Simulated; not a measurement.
# AlP, a composed functional: a self-consistent calculation at fixed positions

Program: an electronic-structure code (development build), plane waves with its own PAW datasets. The cell is a known structure type with other elements put in, at an estimated volume. It was generated, and needn't be a real material.

## Input

Lengths are in Å, energies in eV and positions fractional. Keys for the starting density, mixing and convergence are left out.

```yaml
crystal:
  lattice:
    - [0.0, 2.718706, 2.718706]
    - [2.718706, 0.0, 2.718706]
    - [2.718706, 2.718706, 0.0]
  atoms:
    - { symbol: Al, position: [0.0, 0.0, 0.0] }
    - { symbol: P, position: [0.25, 0.25, 0.25] }
kpoints:
  mp_grid: { grid: [6, 6, 6], shift: [0.0, 0.0, 0.0] }
magnetization:
  spin_polarized: false
scf:
  occupations: { method: cold, width: 0.017 }
  lower_state_search: "off"
hamiltonian:
  pseudopotentials: { kind: paw }
  xc: { exchange: rpw86, correlation: pbe }
basis:
  ecutwfc: 420
```

## Result

- Free energy: -1318.3962 eV per cell, -659.1981 eV per atom (its zero depends on the PAW datasets)
- Energy extrapolated to zero smearing: -1318.3962 eV per cell
- Valence electrons: 8
- k-points at the start of the run: 16
- Spin: not polarised

Electrons near each atom are the smooth valence density's integral over a sphere (radii in Å: Al 1.40, P 1.39). The spheres may overlap, only waves up to 11 Å⁻¹ are summed, and the values aren't ionic charges.

| Atom | Electrons |
|---|---|
| Al 1 | 2.38 |
| P 2 | 4.83 |

Long-wave Fourier components of the smooth valence density, as its integral over the cell times exp(-iG·r), in electrons:

| h k l | d, Å | Re | Im |
|---|---|---|---|
| 0 1 0 | 3.139 | 0.61 | -2.10 |
| 1 0 0 | 3.139 | 0.61 | -2.10 |
| 1 1 1 | 3.139 | 0.61 | 2.10 |
| 0 0 1 | 3.139 | 0.61 | -2.10 |
| 0 1 1 | 2.719 | -1.14 | 0.00 |
| 1 0 1 | 2.719 | -1.14 | 0.00 |
| 1 1 0 | 2.719 | -1.14 | 0.00 |
| 1 1 2 | 1.922 | 0.09 | 0.00 |
| 1 2 1 | 1.922 | 0.09 | 0.00 |
| 1 -1 0 | 1.922 | 0.09 | 0.00 |
| 2 1 1 | 1.922 | 0.09 | 0.00 |
| 0 1 -1 | 1.922 | 0.09 | 0.00 |
| 1 0 -1 | 1.922 | 0.09 | 0.00 |
| 0 2 1 | 1.639 | -0.21 | -0.17 |

This state isn't known to be the ground state.
